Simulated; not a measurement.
# BrO6MoLi2, HSE06: a self-consistent calculation at fixed positions

Program: an electronic-structure code (development build), plane waves with its own PAW datasets. The cell is a known structure type with other elements put in, at an estimated volume. It was generated, and needn't be a real material.

## Input

Lengths are in Å, energies in eV and positions fractional. Keys for the starting density, mixing and convergence are left out.

```yaml
crystal:
  lattice:
    - [0.0, 5.25106, 0.0]
    - [5.25106, 0.0, 0.0]
    - [2.62553, 2.62553, -3.726128]
  atoms:
    - { symbol: Br, position: [0.5, 0.5, 0.0] }
    - { symbol: O, position: [0.232, 0.232, 0.536] }
    - { symbol: O, position: [0.768, 0.768, 0.464] }
    - { symbol: Mo, position: [0.0, 0.0, 0.0] }
    - { symbol: Li, position: [0.75, 0.25, 0.5] }
    - { symbol: Li, position: [0.25, 0.75, 0.5] }
    - { symbol: O, position: [0.2341, 0.2341, 0.0] }
    - { symbol: O, position: [0.2341, 0.7659, 0.0] }
    - { symbol: O, position: [0.7659, 0.7659, 0.0] }
    - { symbol: O, position: [0.7659, 0.2341, 0.0] }
kpoints:
  mp_grid: { grid: [3, 3, 3], shift: [0, 0, 0] }
magnetization:
  spin_polarized: false
scf:
  occupations: { method: cold, width: 0.0103 }
hamiltonian:
  pseudopotentials: { kind: paw }
  xc: hse06
basis:
  ecutwfc: 420
```

## Result

The hybrid ran on the mesh above. Its free energy and density were then corrected to a 4×4×5 mesh, by adding the change that a PBE run showed between the two meshes.

- Free energy: -11544.0851 eV per cell, -1154.4085 eV per atom (its zero depends on the PAW datasets)
- Valence electrons: 63
- k-points at the start of the run: 6
- Spin: not polarised

Electrons near each atom are the smooth valence density's integral over a sphere (radii in Å: Br 1.40, O 0.95, Mo 1.40, Li 1.40). The spheres may overlap, only waves up to 11 Å⁻¹ are summed, and the values aren't ionic charges.

| Atom | Electrons |
|---|---|
| Br 1 | 6.77 |
| O 2 | 5.92 |
| O 3 | 5.92 |
| Mo 4 | 16.27 |
| Li 5 | 2.35 |
| Li 6 | 2.35 |
| O 7 | 5.92 |
| O 8 | 5.92 |
| O 9 | 5.92 |
| O 10 | 5.92 |

Long-wave Fourier components of the smooth valence density, as its integral over the cell times exp(-iG·r), in electrons:

| h k l | d, Å | Re | Im |
|---|---|---|---|
| 0 1 0 | 4.293 | 9.09 | 0.00 |
| 0 1 1 | 4.293 | 9.10 | 0.00 |
| 1 0 0 | 4.293 | 9.09 | 0.00 |
| 1 0 1 | 4.293 | 9.10 | 0.00 |
| 0 0 1 | 3.726 | 18.8 | 0.00 |
| 1 1 1 | 3.713 | 18.8 | 0.00 |
| 1 -1 0 | 3.713 | 18.8 | 0.00 |
| 1 1 0 | 2.630 | 3.79 | 0.00 |
| 1 1 2 | 2.630 | 3.79 | 0.00 |
| 1 -1 1 | 2.630 | 3.80 | 0.00 |
| 1 -1 -1 | 2.630 | 3.80 | 0.00 |
| 0 2 1 | 2.626 | 3.76 | 0.00 |
| 2 0 1 | 2.626 | 3.76 | 0.00 |
| 0 1 2 | 2.245 | 3.05 | 0.00 |

This state isn't known to be the ground state.
